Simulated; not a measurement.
# RuNb, LDA with spin-orbit coupling: a self-consistent calculation at fixed positions

Program: an electronic-structure code (development build), plane waves with its own PAW datasets. The cell matches entry 1523016 of the Crystallography Open Database, at 1.036 times its volume per atom.

## Input

Lengths are in Å, energies in eV and positions fractional. Keys for the starting density, mixing and convergence are left out.

```yaml
crystal:
  lattice:
    - [3.0887175, 0.0, 0.0]
    - [0.0, 3.0887175, 0.0]
    - [0.0, 0.0, 3.4478707]
  atoms:
    - { symbol: Ru, position: [0.5, 0.5, 0.5], spin: 2, spin_axis: [0.0, 0.0, 1.0] }
    - { symbol: Nb, position: [0.0, 0.0, 0.0], spin: 1, spin_axis: [0.0, 0.0, 1.0] }
kpoints:
  mp_grid: { grid: [6, 6, 5], shift: [0.0, 0.0, 0.0] }
magnetization:
  noncollinear: true
  spin_orbit: true
scf:
  occupations: { method: fermi_dirac, width: 0.0278 }
hamiltonian:
  pseudopotentials: { kind: paw_fr }
  xc: lda
basis:
  ecutwfc: 420
```

## Result

- Free energy: -10203.4937 eV per cell, -5101.7468 eV per atom (its zero depends on the PAW datasets)
- Energy extrapolated to zero smearing: -10203.4873 eV per cell
- Valence electrons: 29
- k-points at the start of the run: 30
- Spin: spinor wavefunctions
- Total spin moment of the cell: about (0.0, 0.0, 0.1) μB

Electrons near each atom are the smooth valence density's integral over a sphere (radii in Å: Ru 1.40, Nb 1.40). The spheres may overlap, only waves up to 11 Å⁻¹ are summed, and the values aren't ionic charges. The spin moments are the program's own, under a smooth weight round each atom that overlaps its neighbours', so an atom can show some of a neighbour's spin and they needn't add up to the total.

| Atom | Electrons | Spin moment (x, y, z), μB |
|---|---|---|
| Ru 1 | 15.25 | 0.00, 0.00, 0.06 |
| Nb 2 | 11.39 | 0.00, 0.00, 0.03 |

Long-wave Fourier components of the smooth valence density, as its integral over the cell times exp(-iG·r), in electrons:

| h k l | d, Å | Re | Im |
|---|---|---|---|
| 0 0 1 | 3.448 | -3.04 | 0.00 |
| 0 1 0 | 3.089 | -2.94 | 0.00 |
| 1 0 0 | 3.089 | -2.94 | 0.00 |
| 0 1 1 | 2.301 | 11.8 | 0.00 |
| 0 1 -1 | 2.301 | 11.8 | 0.00 |
| 1 0 1 | 2.301 | 11.8 | 0.00 |
| 1 0 -1 | 2.301 | 11.8 | 0.00 |
| 1 1 0 | 2.184 | 10.9 | 0.00 |
| 1 -1 0 | 2.184 | 10.9 | 0.00 |
| 1 1 1 | 1.845 | -1.80 | 0.00 |
| 1 1 -1 | 1.845 | -1.80 | 0.00 |
| 1 -1 1 | 1.845 | -1.80 | 0.00 |
| 1 -1 -1 | 1.845 | -1.80 | 0.00 |
| 0 0 2 | 1.724 | 6.92 | 0.00 |

This state isn't known to be the ground state.
